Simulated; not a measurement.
# V2P2Cd2F10, RPBE: a self-consistent calculation at fixed positions

Program: an electronic-structure code (development build), plane waves with its own PAW datasets. The cell is a slab in vacuum. It was generated, and needn't be a real material.

## Input

Lengths are in Å, energies in eV and positions fractional. Keys for the starting density, mixing and convergence are left out.

```yaml
crystal:
  lattice:
    - [7.446138, 0.0, 0.0]
    - [0.202211, -8.92519, 0.0]
    - [0.0, 0.0, 22.65618914]
  atoms:
    - { symbol: V, position: [0.000338, 0.254714, 0.37703099] }
    - { symbol: V, position: [0.732465, 0.761178, 0.51537045] }
    - { symbol: P, position: [0.033794, 0.427505, 0.51911717] }
    - { symbol: P, position: [0.727109, 0.930587, 0.37517342] }
    - { symbol: Cd, position: [0.478442, 0.4139, 0.51171599] }
    - { symbol: Cd, position: [0.264717, 0.903882, 0.37993495] }
    - { symbol: F, position: [0.720884, 0.188531, 0.37961912] }
    - { symbol: F, position: [0.016413, 0.681951, 0.51715322] }
    - { symbol: F, position: [0.070084, 0.044038, 0.40838443] }
    - { symbol: F, position: [0.682189, 0.526352, 0.49090705] }
    - { symbol: F, position: [0.942327, 0.32972, 0.46064405] }
    - { symbol: F, position: [0.820845, 0.830973, 0.42989401] }
    - { symbol: F, position: [0.486809, 0.444824, 0.62482658] }
    - { symbol: F, position: [0.853578, 0.955706, 0.54795895] }
    - { symbol: F, position: [0.587242, 0.175736, 0.56498958] }
    - { symbol: F, position: [0.749538, 0.665457, 0.61029183] }
kpoints:
  mp_grid: { grid: [3, 2, 1], shift: [0.5, 0.0, 0.0] }
magnetization:
  spin_polarized: false
scf:
  occupations: { method: methfessel_paxton, width: 0.03 }
  lower_state_search: "off"
hamiltonian:
  pseudopotentials: { kind: paw }
  xc: rpbe
efield:
  axis: 3
  dipole_correction: true
  amplitude: 0.287
basis:
  ecutwfc: 420
```

## Result

- Free energy: -31964.2146 eV per cell, -1997.7634 eV per atom (its zero depends on the PAW datasets)
- Energy extrapolated to zero smearing: -31964.2129 eV per cell
- Valence electrons: 146
- k-points at the start of the run: 4
- Spin: not polarised

Electrons near each atom are the smooth valence density's integral over a sphere (radii in Å: V 1.40, P 1.39, Cd 1.40, F 0.96). The spheres may overlap, only waves up to 11 Å⁻¹ are summed, and the values aren't ionic charges.

| Atom | Electrons |
|---|---|
| V 1 | 11.75 |
| V 2 | 11.52 |
| P 3 | 4.30 |
| P 4 | 4.70 |
| Cd 5 | 18.66 |
| Cd 6 | 18.69 |
| F 7 | 6.59 |
| F 8 | 6.56 |
| F 9 | 6.71 |
| F 10 | 6.74 |
| F 11 | 6.74 |
| F 12 | 6.77 |
| F 13 | 6.44 |
| F 14 | 6.52 |
| F 15 | 6.49 |
| F 16 | 6.46 |

Long-wave Fourier components of the smooth valence density, as its integral over the cell times exp(-iG·r), in electrons:

| h k l | d, Å | Re | Im |
|---|---|---|---|
| 0 0 1 | 22.656 | -126 | -21.1 |
| 0 0 2 | 11.328 | 75.6 | 28.0 |
| 0 1 0 | 8.925 | -0.39 | -0.71 |
| 0 1 1 | 8.304 | 0.41 | -24.6 |
| 0 1 -1 | 8.304 | 10.3 | 23.6 |
| 0 0 3 | 7.552 | -22.5 | -16.3 |
| 1 0 0 | 7.444 | 3.22 | 26.9 |
| 1 0 1 | 7.072 | -12.6 | -44.2 |
| 1 0 -1 | 7.072 | 9.12 | -8.86 |
| 0 1 2 | 7.011 | -10.3 | 37.8 |
| 0 1 -2 | 7.011 | -24.8 | -31.1 |
| 1 0 2 | 6.221 | 14.7 | 52.2 |
| 1 0 -2 | 6.221 | -18.7 | -2.10 |
| 1 1 0 | 5.782 | 14.6 | -3.14 |

This state isn't known to be the ground state.
